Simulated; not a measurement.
# In4As4Ca2, r2SCAN: a self-consistent calculation at fixed positions

Program: an electronic-structure code (development build), plane waves with its own PAW datasets. The cell is disordered. It was generated, and needn't be a real material.

## Input

Lengths are in Å, energies in eV and positions fractional. Keys for the starting density, mixing and convergence are left out.

```yaml
crystal:
  lattice:
    - [7.009631, 1.116291, -0.878417]
    - [0.654539, 6.824761, 1.357424]
    - [0.77532, 0.622628, 6.121421]
  atoms:
    - { symbol: In, position: [0.972586, 0.821359, 0.947859] }
    - { symbol: In, position: [0.196113, 0.413464, 0.817907] }
    - { symbol: In, position: [0.612333, 0.052551, 0.193521] }
    - { symbol: In, position: [0.417362, 0.65029, 0.112022] }
    - { symbol: As, position: [0.534869, 0.820401, 0.653519] }
    - { symbol: As, position: [0.238259, 0.306333, 0.328329] }
    - { symbol: As, position: [0.775376, 0.411476, 0.962447] }
    - { symbol: As, position: [0.651526, 0.161169, 0.700869] }
    - { symbol: Ca, position: [0.824471, 0.535192, 0.424041] }
    - { symbol: Ca, position: [0.122145, 0.878939, 0.426611] }
kpoints:
  mp_grid: { grid: [3, 3, 3], shift: [0.5, 0.5, 0.5] }
magnetization:
  spin_polarized: false
scf:
  occupations: { method: cold, width: 0.0151 }
  lower_state_search: "off"
hamiltonian:
  pseudopotentials: { kind: paw }
  xc: r2scan
basis:
  ecutwfc: 500
```

## Result

- Free energy: -45550.3613 eV per cell, -4555.0361 eV per atom (its zero depends on the PAW datasets)
- Energy extrapolated to zero smearing: -45550.3615 eV per cell
- Valence electrons: 132
- k-points at the start of the run: 14
- Spin: not polarised

Electrons near each atom are the smooth valence density's integral over a sphere (radii in Å: In 1.40, As 1.40, Ca 1.40). The spheres may overlap, only waves up to 11 Å⁻¹ are summed, and the values aren't ionic charges.

| Atom | Electrons |
|---|---|
| In 1 | 11.37 |
| In 2 | 11.30 |
| In 3 | 11.30 |
| In 4 | 11.37 |
| As 5 | 13.84 |
| As 6 | 13.84 |
| As 7 | 13.82 |
| As 8 | 13.80 |
| Ca 9 | 8.38 |
| Ca 10 | 8.34 |

Long-wave Fourier components of the smooth valence density, as its integral over the cell times exp(-iG·r), in electrons:

| h k l | d, Å | Re | Im |
|---|---|---|---|
| 1 0 0 | 6.966 | -11.8 | 8.64 |
| 0 1 0 | 6.492 | -6.11 | -1.69 |
| 0 0 1 | 5.905 | 7.63 | 3.74 |
| 1 1 0 | 5.396 | -8.74 | 8.99 |
| 0 1 1 | 5.236 | -13.6 | 2.97 |
| 1 0 -1 | 4.627 | 18.6 | 10.3 |
| 1 1 1 | 4.486 | 12.0 | 7.53 |
| 1 0 1 | 4.391 | -9.44 | 5.87 |
| 1 -1 0 | 4.291 | -13.6 | 7.78 |
| 1 -1 -1 | 3.938 | 2.25 | 12.4 |
| 0 1 -1 | 3.825 | -10.3 | -0.35 |
| 1 1 -1 | 3.619 | 16.6 | 3.21 |
| 2 0 0 | 3.483 | -11.5 | -17.9 |
| 2 1 0 | 3.406 | 11.3 | 15.0 |

This state isn't known to be the ground state.
